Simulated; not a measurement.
# S8Y4K2Cu2, PBE: a self-consistent calculation at fixed positions

Program: an electronic-structure code (development build), plane waves with its own PAW datasets. The cell matches entry 1533259 of the Crystallography Open Database, at 0.985 times its volume per atom.

## Input

Lengths are in Å, energies in eV and positions fractional. Keys for the starting density, mixing and convergence are left out.

```yaml
crystal:
  lattice:
    - [3.92755, 0.0, 0.0]
    - [1.963775, -6.638778, 0.0]
    - [0.0, 0.0, -13.598923]
  atoms:
    - { symbol: S, position: [0.26425, 0.4715, 0.38935] }
    - { symbol: S, position: [0.73575, 0.5285, 0.88935] }
    - { symbol: S, position: [0.73575, 0.5285, 0.61065] }
    - { symbol: S, position: [0.26425, 0.4715, 0.11065] }
    - { symbol: "Y", position: [0.36578, 0.26844, 0.93685] }
    - { symbol: "Y", position: [0.63422, 0.73156, 0.43685] }
    - { symbol: "Y", position: [0.63422, 0.73156, 0.06315] }
    - { symbol: "Y", position: [0.36578, 0.26844, 0.56315] }
    - { symbol: S, position: [0.0, 0.0, 0.0] }
    - { symbol: S, position: [0.0, 0.0, 0.5] }
    - { symbol: K, position: [0.11015, 0.7797, 0.75] }
    - { symbol: K, position: [0.88985, 0.2203, 0.25] }
    - { symbol: S, position: [0.43252, 0.13496, 0.75] }
    - { symbol: S, position: [0.56748, 0.86504, 0.25] }
    - { symbol: Cu, position: [0.83744, 0.32512, 0.75] }
    - { symbol: Cu, position: [0.16256, 0.67488, 0.25] }
kpoints:
  mp_grid: { grid: [5, 3, 2], shift: [0.5, 0.5, 0.0] }
magnetization:
  spin_polarized: false
scf:
  occupations: { method: fermi_dirac }
  lower_state_search: "off"
hamiltonian:
  pseudopotentials: { kind: paw }
  xc: pbe
basis:
  ecutwfc: 420
```

## Result

- Free energy: -38964.0208 eV per cell, -2435.2513 eV per atom (its zero depends on the PAW datasets)
- Energy extrapolated to zero smearing: -38964.0204 eV per cell
- Valence electrons: 148
- k-points at the start of the run: 16
- Spin: not polarised

Electrons near each atom are the smooth valence density's integral over a sphere (radii in Å: S 1.32, Y 1.40, K 1.40, Cu 1.40). The spheres may overlap, only waves up to 11 Å⁻¹ are summed, and the values aren't ionic charges.

| Atom | Electrons |
|---|---|
| S 1 | 5.49 |
| S 2 | 5.49 |
| S 3 | 5.49 |
| S 4 | 5.49 |
| Y 5 | 8.88 |
| Y 6 | 8.88 |
| Y 7 | 8.88 |
| Y 8 | 8.88 |
| S 9 | 5.39 |
| S 10 | 5.39 |
| K 11 | 7.87 |
| K 12 | 7.87 |
| S 13 | 5.49 |
| S 14 | 5.49 |
| Cu 15 | 18.76 |
| Cu 16 | 18.76 |

Long-wave Fourier components of the smooth valence density, as its integral over the cell times exp(-iG·r), in electrons:

| h k l | d, Å | Re | Im |
|---|---|---|---|
| 0 0 2 | 6.800 | -22.0 | 0.00 |
| 0 1 0 | 6.639 | -20.7 | 0.00 |
| 0 1 1 | 5.966 | 35.1 | 0.00 |
| 0 1 -1 | 5.966 | -35.1 | 0.00 |
| 0 1 2 | 4.750 | 10.1 | 0.00 |
| 0 1 -2 | 4.750 | 10.1 | 0.00 |
| 1 0 0 | 3.766 | 7.96 | 0.00 |
| 1 1 0 | 3.766 | 7.96 | 0.00 |
| 0 1 3 | 3.744 | -0.20 | 0.00 |
| 0 1 -3 | 3.744 | 0.20 | 0.00 |
| 1 0 1 | 3.630 | -18.0 | 0.00 |
| 1 0 -1 | 3.630 | 18.0 | 0.00 |
| 1 1 1 | 3.630 | 18.0 | 0.00 |
| 1 1 -1 | 3.630 | -18.0 | 0.00 |

This state isn't known to be the ground state.
